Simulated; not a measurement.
# Pt8Tb4, PBE: a self-consistent calculation at fixed positions

Program: an electronic-structure code (development build), plane waves with its own PAW datasets. The cell is a known structure type with other elements put in, at an estimated volume. It was generated, and needn't be a real material.

## Input

Lengths are in Å, energies in eV and positions fractional. Keys for the starting density, mixing and convergence are left out.

```yaml
crystal:
  lattice:
    - [3.85406176, 3.85406176, 7.70812352]
    - [7.70812352, 3.85406176, 3.85406176]
    - [3.85406176, 7.70812352, 3.85406176]
  atoms:
    - { symbol: Pt, position: [0.3125, 0.3125, 0.3125] }
    - { symbol: Pt, position: [0.8125, 0.8125, 0.8125] }
    - { symbol: Pt, position: [0.0625, 0.5625, 0.0625] }
    - { symbol: Pt, position: [0.5625, 0.0625, 0.5625] }
    - { symbol: Pt, position: [0.0625, 0.5625, 0.5625] }
    - { symbol: Pt, position: [0.5625, 0.0625, 0.0625] }
    - { symbol: Pt, position: [0.0625, 0.0625, 0.5625] }
    - { symbol: Pt, position: [0.5625, 0.5625, 0.0625] }
    - { symbol: Tb, position: [0.0, 0.0, 0.0], spin: 6.0 }
    - { symbol: Tb, position: [0.5, 0.5, 0.5], spin: -6.0 }
    - { symbol: Tb, position: [0.125, 0.125, 0.125], spin: 6.0 }
    - { symbol: Tb, position: [0.625, 0.625, 0.625], spin: -6.0 }
kpoints:
  mp_grid: { grid: [4, 4, 4], shift: [0.0, 0.0, 0.0] }
magnetization:
  spin_polarized: true
scf:
  occupations: { method: fermi_dirac }
hamiltonian:
  pseudopotentials: { kind: paw }
  xc: pbe
basis:
  ecutwfc: 420
```

## Result

- Free energy: -139972.4143 eV per cell, -11664.3679 eV per atom (its zero depends on the PAW datasets)
- Energy extrapolated to zero smearing: -139972.0373 eV per cell
- Valence electrons: 220
- k-points at the start of the run: 13
- Spin: collinear

Electrons near each atom are the smooth valence density's integral over a sphere (radii in Å: Pt 1.40, Tb 1.40). The spheres may overlap, only waves up to 11 Å⁻¹ are summed, and the values aren't ionic charges. The spin moments are the program's own, from other spheres that don't overlap.

| Atom | Electrons | Spin moment, μB |
|---|---|---|
| Pt 1 | 17.08 | 0.00 |
| Pt 2 | 17.08 | 0.00 |
| Pt 3 | 17.08 | 0.00 |
| Pt 4 | 17.08 | 0.00 |
| Pt 5 | 17.08 | 0.00 |
| Pt 6 | 17.08 | 0.00 |
| Pt 7 | 17.08 | 0.00 |
| Pt 8 | 17.08 | 0.00 |
| Tb 9 | 16.77 | 5.82 |
| Tb 10 | 16.77 | -5.82 |
| Tb 11 | 16.77 | 5.82 |
| Tb 12 | 16.77 | -5.82 |

Long-wave Fourier components of the smooth valence density, as its integral over the cell times exp(-iG·r), in electrons:

| h k l | d, Å | Re | Im |
|---|---|---|---|
| 1 1 0 | 4.450 | -10.8 | 10.8 |
| 0 1 1 | 4.450 | -10.8 | 10.8 |
| 1 0 1 | 4.450 | -10.8 | 10.8 |
| 2 2 2 | 4.450 | -10.8 | -10.8 |
| 0 1 -1 | 2.725 | 42.4 | 0.00 |
| 1 0 -1 | 2.725 | 42.4 | 0.00 |
| 1 -1 0 | 2.725 | 42.4 | 0.00 |
| 2 3 3 | 2.725 | 42.4 | 0.00 |
| 3 2 3 | 2.725 | 42.4 | 0.00 |
| 3 3 2 | 2.725 | 42.4 | 0.00 |
| 2 0 0 | 2.324 | 41.1 | -41.1 |
| 2 3 1 | 2.324 | 41.1 | 41.1 |
| 0 0 2 | 2.324 | 41.1 | -41.1 |
| 0 2 0 | 2.324 | 41.1 | -41.1 |

This state isn't known to be the ground state. An open f shell has many self-consistent states, and a run often ends in a higher one.
